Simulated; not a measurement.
# In2N2Sb, PBE: a self-consistent calculation at fixed positions

Program: an electronic-structure code (development build), plane waves with its own PAW datasets. The cell is a known structure type with other elements put in, then strained and with its atoms displaced. It was generated, and needn't be a real material.

## Input

Lengths are in Å, energies in eV and positions fractional. Keys for the starting density, mixing and convergence are left out.

```yaml
crystal:
  lattice:
    - [0.037603, 4.051868, -0.056225]
    - [3.984313, 0.037603, 0.08561]
    - [1.875487, 2.133707, -6.228841]
  atoms:
    - { symbol: In, position: [0.342176, 0.338899, 0.305247] }
    - { symbol: In, position: [0.660384, 0.665101, 0.696331] }
    - { symbol: "N", position: [0.734141, 0.250991, 0.508169] }
    - { symbol: "N", position: [0.244134, 0.752715, 0.499722] }
    - { symbol: Sb, position: [0.992576, 0.993376, 0.008488] }
kpoints:
  mp_grid: { grid: [5, 5, 3], shift: [0.0, 0.0, 0.5] }
magnetization:
  spin_polarized: false
scf:
  occupations: { method: fermi_dirac }
  lower_state_search: "off"
hamiltonian:
  pseudopotentials: { kind: paw }
  xc: pbe
basis:
  ecutwfc: 420
```

## Result

- Free energy: -18443.3087 eV per cell, -3688.6617 eV per atom (its zero depends on the PAW datasets)
- Energy extrapolated to zero smearing: -18443.2347 eV per cell
- Valence electrons: 51
- k-points at the start of the run: 38
- Spin: not polarised

Electrons near each atom are the smooth valence density's integral over a sphere (radii in Å: In 1.40, N 1.02, Sb 1.40). The spheres may overlap, only waves up to 11 Å⁻¹ are summed, and the values aren't ionic charges.

| Atom | Electrons |
|---|---|
| In 1 | 11.35 |
| In 2 | 11.37 |
| N 3 | 4.53 |
| N 4 | 4.53 |
| Sb 5 | 12.85 |

Long-wave Fourier components of the smooth valence density, as its integral over the cell times exp(-iG·r), in electrons:

| h k l | d, Å | Re | Im |
|---|---|---|---|
| 0 0 1 | 6.237 | -3.82 | -0.42 |
| 1 0 1 | 3.885 | -0.49 | 0.08 |
| 0 1 0 | 3.841 | 1.17 | 0.55 |
| 1 0 0 | 3.820 | 0.47 | 0.54 |
| 0 1 1 | 3.746 | -0.71 | 0.07 |
| 0 0 2 | 3.119 | 3.98 | -1.21 |
| 1 0 2 | 2.944 | 22.8 | -0.77 |
| 0 1 -1 | 2.940 | 22.9 | 0.70 |
| 1 1 1 | 2.867 | 16.3 | -0.28 |
| 1 0 -1 | 2.861 | 22.8 | 0.84 |
| 0 1 2 | 2.815 | 21.4 | -0.82 |
| 1 -1 0 | 2.812 | 16.1 | -0.41 |
| 1 1 0 | 2.616 | 7.85 | 1.14 |
| 1 -1 1 | 2.613 | 8.92 | -0.04 |

This state isn't known to be the ground state.
